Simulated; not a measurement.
# Si4Sm2Co2, a composed functional: a self-consistent calculation at fixed positions

Program: an electronic-structure code (development build), plane waves with its own PAW datasets. The cell is a known structure type with other elements put in, at an estimated volume. It was generated, and needn't be a real material.

## Input

Lengths are in Å, energies in eV and positions fractional. Keys for the starting density, mixing and convergence are left out.

```yaml
crystal:
  lattice:
    - [4.0759769, 0.0, 0.0]
    - [2.03798845, -8.21146474, 0.0]
    - [0.0, 0.0, -4.00638006]
  atoms:
    - { symbol: Si, position: [0.2638, 0.4724, 0.25] }
    - { symbol: Si, position: [0.7362, 0.5276, 0.75] }
    - { symbol: Sm, position: [0.1117, 0.7766, 0.75] }
    - { symbol: Sm, position: [0.8883, 0.2234, 0.25] }
    - { symbol: Si, position: [0.4456, 0.1088, 0.75] }
    - { symbol: Si, position: [0.5544, 0.8912, 0.25] }
    - { symbol: Co, position: [0.6827, 0.6346, 0.25] }
    - { symbol: Co, position: [0.3173, 0.3654, 0.75] }
kpoints:
  mp_grid: { grid: [5, 3, 5], shift: [0.5, 0.5, 0.5] }
magnetization:
  spin_polarized: false
scf:
  occupations: { method: methfessel_paxton, width: 0.0969 }
hamiltonian:
  pseudopotentials: { kind: paw }
  xc: { exchange: r2scan, correlation: pbesol }
basis:
  ecutwfc: 500
```

## Result

- Free energy: -29369.2019 eV per cell, -3671.1502 eV per atom (its zero depends on the PAW datasets)
- Energy extrapolated to zero smearing: -29369.2051 eV per cell
- Valence electrons: 82
- k-points at the start of the run: 38 (the crystal's symmetry wasn't imposed)
- Spin: not polarised

Electrons near each atom are the smooth valence density's integral over a sphere (radii in Å: Si 1.40, Sm 1.40, Co 1.39). The spheres may overlap, only waves up to 11 Å⁻¹ are summed, and the values aren't ionic charges.

| Atom | Electrons |
|---|---|
| Si 1 | 3.85 |
| Si 2 | 3.85 |
| Sm 3 | 13.78 |
| Sm 4 | 13.78 |
| Si 5 | 3.57 |
| Si 6 | 3.57 |
| Co 7 | 17.47 |
| Co 8 | 17.47 |

Long-wave Fourier components of the smooth valence density, as its integral over the cell times exp(-iG·r), in electrons:

| h k l | d, Å | Re | Im |
|---|---|---|---|
| 0 1 0 | 8.211 | -18.2 | 0.00 |
| 0 2 0 | 4.106 | -20.0 | 0.00 |
| 1 0 0 | 3.956 | 0.87 | 0.00 |
| 1 1 0 | 3.956 | 0.87 | 0.00 |
| 0 1 1 | 3.601 | 2.24 | 0.00 |
| 0 1 -1 | 3.601 | -2.24 | 0.00 |
| 1 2 0 | 3.269 | 15.1 | 0.00 |
| 1 -1 0 | 3.269 | 15.1 | 0.00 |
| 0 2 1 | 2.867 | -27.4 | 0.00 |
| 0 2 -1 | 2.867 | 27.4 | 0.00 |
| 1 0 1 | 2.815 | 31.6 | 0.01 |
| 1 0 -1 | 2.815 | -31.6 | -0.01 |
| 1 1 1 | 2.815 | -31.6 | -0.01 |
| 1 1 -1 | 2.815 | 31.6 | 0.01 |

This state isn't known to be the ground state.
